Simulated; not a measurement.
# Li2P2S5, PBE: a self-consistent calculation at fixed positions

Program: an electronic-structure code (development build), plane waves with its own PAW datasets. The cell is a crystal's, with a point defect. It was generated, and needn't be a real material.

## Input

Lengths are in Å, energies in eV and positions fractional. Keys for the starting density, mixing and convergence are left out.

```yaml
crystal:
  lattice:
    - [5.657422, 3.615598, 0.027206]
    - [5.612727, -3.544695, 0.049579]
    - [3.811903, 0.041158, -5.442236]
  atoms:
    - { symbol: Li, position: [0.213827, 0.761583, 0.010319] }
    - { symbol: Li, position: [0.76147, 0.23902, 0.982882] }
    - { symbol: P, position: [0.126926, 0.157674, 0.44548] }
    - { symbol: P, position: [0.825343, 0.852896, 0.59677] }
    - { symbol: S, position: [0.764781, 0.221309, 0.493963] }
    - { symbol: S, position: [0.264396, 0.780065, 0.488304] }
    - { symbol: S, position: [0.206207, 0.204959, 0.66812] }
    - { symbol: S, position: [0.799956, 0.812351, 0.325643] }
    - { symbol: S, position: [0.318761, 0.324046, 0.055135] }
kpoints:
  mp_grid: { grid: [3, 3, 4], shift: [0.0, 0.5, 0.0] }
magnetization:
  spin_polarized: false
scf:
  occupations: { method: fermi_dirac }
  lower_state_search: "off"
hamiltonian:
  pseudopotentials: { kind: paw }
  xc: pbe
basis:
  ecutwfc: 420
```

## Result

- Free energy: -6435.1032 eV per cell, -715.0115 eV per atom (its zero depends on the PAW datasets)
- Energy extrapolated to zero smearing: -6435.1018 eV per cell
- Valence electrons: 46
- k-points at the start of the run: 19
- Spin: not polarised

Electrons near each atom are the smooth valence density's integral over a sphere (radii in Å: Li 1.40, P 1.39, S 1.32). The spheres may overlap, only waves up to 11 Å⁻¹ are summed, and the values aren't ionic charges.

| Atom | Electrons |
|---|---|
| Li 1 | 2.45 |
| Li 2 | 2.41 |
| P 3 | 5.17 |
| P 4 | 4.73 |
| S 5 | 5.45 |
| S 6 | 5.21 |
| S 7 | 5.45 |
| S 8 | 5.42 |
| S 9 | 5.27 |

Long-wave Fourier components of the smooth valence density, as its integral over the cell times exp(-iG·r), in electrons:

| h k l | d, Å | Re | Im |
|---|---|---|---|
| 1 0 0 | 5.686 | 5.71 | -3.82 |
| 0 1 0 | 5.649 | 7.26 | -4.48 |
| 0 0 1 | 5.468 | -10.8 | -1.33 |
| 1 1 1 | 5.335 | 1.53 | 4.86 |
| 1 0 1 | 4.900 | -2.55 | -3.23 |
| 0 1 1 | 4.839 | -3.68 | -2.52 |
| 1 1 0 | 4.637 | 0.94 | 3.34 |
| 1 -1 0 | 3.580 | 4.24 | 1.45 |
| 0 1 -1 | 3.393 | -8.38 | -2.79 |
| 1 0 -1 | 3.388 | -6.00 | -3.20 |
| 2 1 1 | 3.344 | 6.76 | -0.08 |
| 1 1 2 | 3.321 | 11.6 | 3.28 |
| 1 2 1 | 3.309 | 3.65 | -0.51 |
| 1 -1 1 | 3.004 | -1.25 | -1.52 |

This state isn't known to be the ground state.
